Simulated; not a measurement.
# Na6O5Hg, a composed functional: a self-consistent calculation at fixed positions

Program: an electronic-structure code (development build), plane waves with its own PAW datasets. The cell is a known structure type with other elements put in, then strained and with its atoms displaced. It was generated, and needn't be a real material.

## Input

Lengths are in Å, energies in eV and positions fractional. Keys for the starting density, mixing and convergence are left out.

```yaml
crystal:
  lattice:
    - [0.001475, 0.002684, 5.59034]
    - [3.890676, -3.887701, 2.79433]
    - [3.882388, 3.880887, -2.79228]
  atoms:
    - { symbol: Na, position: [0.336353, 0.001903, 0.597557] }
    - { symbol: Na, position: [0.272017, 0.421067, 0.016103] }
    - { symbol: Na, position: [0.729822, 0.022678, 0.42944] }
    - { symbol: Na, position: [0.703045, 0.592629, 0.002268] }
    - { symbol: O, position: [0.008269, 0.276989, 0.265036] }
    - { symbol: O, position: [0.266189, 0.746163, 0.256927] }
    - { symbol: O, position: [0.99236, 0.733774, 0.738628] }
    - { symbol: O, position: [0.72215, 0.255853, 0.70728] }
    - { symbol: O, position: [0.401171, 0.011736, 0.993182] }
    - { symbol: Na, position: [0.760106, 0.507871, 0.509727] }
    - { symbol: Na, position: [0.296104, 0.529785, 0.525248] }
    - { symbol: Hg, position: [0.062749, 0.99738, 0.027699] }
kpoints:
  mp_grid: { grid: [4, 3, 4], shift: [0.0, 0.0, 0.5] }
magnetization:
  spin_polarized: false
scf:
  occupations: { method: fermi_dirac }
  lower_state_search: "off"
hamiltonian:
  pseudopotentials: { kind: paw }
  xc: { exchange: r2scan, correlation: pbe }
basis:
  ecutwfc: 500
```

## Result

- Free energy: -25598.8678 eV per cell, -2133.2390 eV per atom (its zero depends on the PAW datasets)
- Energy extrapolated to zero smearing: -25598.8094 eV per cell
- Valence electrons: 104
- k-points at the start of the run: 24
- Spin: not polarised

Electrons near each atom are the smooth valence density's integral over a sphere (radii in Å: Na 1.40, O 0.95, Hg 1.40). The spheres may overlap, only waves up to 11 Å⁻¹ are summed, and the values aren't ionic charges.

| Atom | Electrons |
|---|---|
| Na 1 | 8.39 |
| Na 2 | 8.45 |
| Na 3 | 8.58 |
| Na 4 | 8.38 |
| O 5 | 5.64 |
| O 6 | 5.75 |
| O 7 | 5.61 |
| O 8 | 5.63 |
| O 9 | 5.67 |
| Na 10 | 8.53 |
| Na 11 | 8.55 |
| Hg 12 | 19.06 |

Long-wave Fourier components of the smooth valence density, as its integral over the cell times exp(-iG·r), in electrons:

| h k l | d, Å | Re | Im |
|---|---|---|---|
| 0 1 0 | 5.501 | 7.31 | 1.05 |
| 0 0 1 | 5.491 | 6.17 | -0.77 |
| 1 0 0 | 4.540 | 9.70 | -8.20 |
| 1 1 0 | 4.540 | 12.7 | -8.06 |
| 1 0 -1 | 4.537 | 16.8 | -7.38 |
| 1 1 -1 | 4.536 | 9.81 | -5.47 |
| 0 1 1 | 3.886 | 8.41 | -0.77 |
| 0 1 -1 | 3.886 | 10.2 | 2.78 |
| 1 -1 0 | 2.954 | 2.29 | -6.38 |
| 1 2 0 | 2.954 | 3.86 | -3.52 |
| 1 -1 -1 | 2.953 | 5.91 | -4.30 |
| 1 2 -1 | 2.952 | 5.42 | -2.30 |
| 1 1 1 | 2.952 | -2.20 | -10.9 |
| 1 0 1 | 2.952 | 5.06 | -14.2 |

This state isn't known to be the ground state.
